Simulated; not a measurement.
# S12PdRhTa4, r2SCAN: a self-consistent calculation at fixed positions

Program: an electronic-structure code (development build), plane waves with its own PAW datasets. The cell is a crystal's, with a point defect. It was generated, and needn't be a real material.

## Input

Lengths are in Å, energies in eV and positions fractional. Keys for the starting density, mixing and convergence are left out.

```yaml
crystal:
  lattice:
    - [0.033165, 6.473396, -0.131783]
    - [5.979012, -1.58848, 0.164242]
    - [-1.806136, -1.445357, -8.943868]
  atoms:
    - { symbol: S, position: [0.906462, 0.786955, 0.763883] }
    - { symbol: S, position: [0.383908, 0.775147, 0.749993] }
    - { symbol: S, position: [0.621007, 0.226538, 0.240078] }
    - { symbol: S, position: [0.110014, 0.205624, 0.241564] }
    - { symbol: Pd, position: [0.00114, 0.010838, 0.007762] }
    - { symbol: Rh, position: [0.524923, 0.013398, 0.001559] }
    - { symbol: S, position: [0.464607, 0.687512, 0.124948] }
    - { symbol: S, position: [0.93295, 0.693944, 0.128069] }
    - { symbol: S, position: [0.065806, 0.327386, 0.878704] }
    - { symbol: S, position: [0.547168, 0.306922, 0.866996] }
    - { symbol: Ta, position: [0.30181, 0.930335, 0.280208] }
    - { symbol: Ta, position: [0.807368, 0.933857, 0.284691] }
    - { symbol: Ta, position: [0.199904, 0.068617, 0.703983] }
    - { symbol: Ta, position: [0.67678, 0.048305, 0.701195] }
    - { symbol: S, position: [0.943376, 0.200038, 0.54127] }
    - { symbol: S, position: [0.447284, 0.213924, 0.530055] }
    - { symbol: S, position: [0.537947, 0.768781, 0.456743] }
    - { symbol: S, position: [0.0777, 0.789811, 0.459648] }
kpoints:
  mp_grid: { grid: [3, 3, 2], shift: [0.0, 0.5, 0.0] }
magnetization:
  spin_polarized: false
scf:
  occupations: { method: fermi_dirac }
  lower_state_search: "off"
hamiltonian:
  pseudopotentials: { kind: paw }
  xc: r2scan
total_charge: -1
basis:
  ecutwfc: 500
```

## Result

- Free energy: -64054.2035 eV per cell, -3558.5669 eV per atom (its zero depends on the PAW datasets)
- Energy extrapolated to zero smearing: -64054.1386 eV per cell
- Valence electrons: 160
- k-points at the start of the run: 10
- Spin: not polarised

Electrons near each atom are the smooth valence density's integral over a sphere (radii in Å: S 1.32, Pd 1.40, Rh 1.40, Ta 1.40). The spheres may overlap, only waves up to 11 Å⁻¹ are summed, and the values aren't ionic charges.

| Atom | Electrons |
|---|---|
| S 1 | 5.50 |
| S 2 | 5.53 |
| S 3 | 5.53 |
| S 4 | 5.70 |
| Pd 5 | 17.59 |
| Rh 6 | 16.41 |
| S 7 | 5.50 |
| S 8 | 5.58 |
| S 9 | 5.36 |
| S 10 | 5.54 |
| Ta 11 | 11.36 |
| Ta 12 | 11.48 |
| Ta 13 | 11.39 |
| Ta 14 | 11.33 |
| S 15 | 5.51 |
| S 16 | 5.47 |
| S 17 | 5.44 |
| S 18 | 5.49 |

Long-wave Fourier components of the smooth valence density, as its integral over the cell times exp(-iG·r), in electrons:

| h k l | d, Å | Re | Im |
|---|---|---|---|
| 0 0 1 | 8.930 | 16.4 | -1.91 |
| 1 0 0 | 6.151 | -0.29 | 0.60 |
| 0 1 0 | 5.844 | 70.0 | -0.75 |
| 1 0 -1 | 5.587 | 0.29 | 5.13 |
| 0 1 -1 | 5.467 | -1.87 | -0.64 |
| 1 -1 0 | 5.003 | 1.65 | 1.37 |
| 1 0 1 | 4.667 | 3.54 | 1.44 |
| 0 0 2 | 4.465 | -6.04 | -4.37 |
| 0 1 1 | 4.464 | 24.1 | -3.00 |
| 1 -1 1 | 4.425 | 1.98 | -0.06 |
| 1 -1 -1 | 4.307 | 1.90 | 3.18 |
| 1 0 -2 | 3.993 | 0.15 | 2.08 |
| 0 1 -2 | 3.993 | 0.19 | 1.42 |
| 1 1 -1 | 3.815 | 0.97 | 5.52 |

This state isn't known to be the ground state.
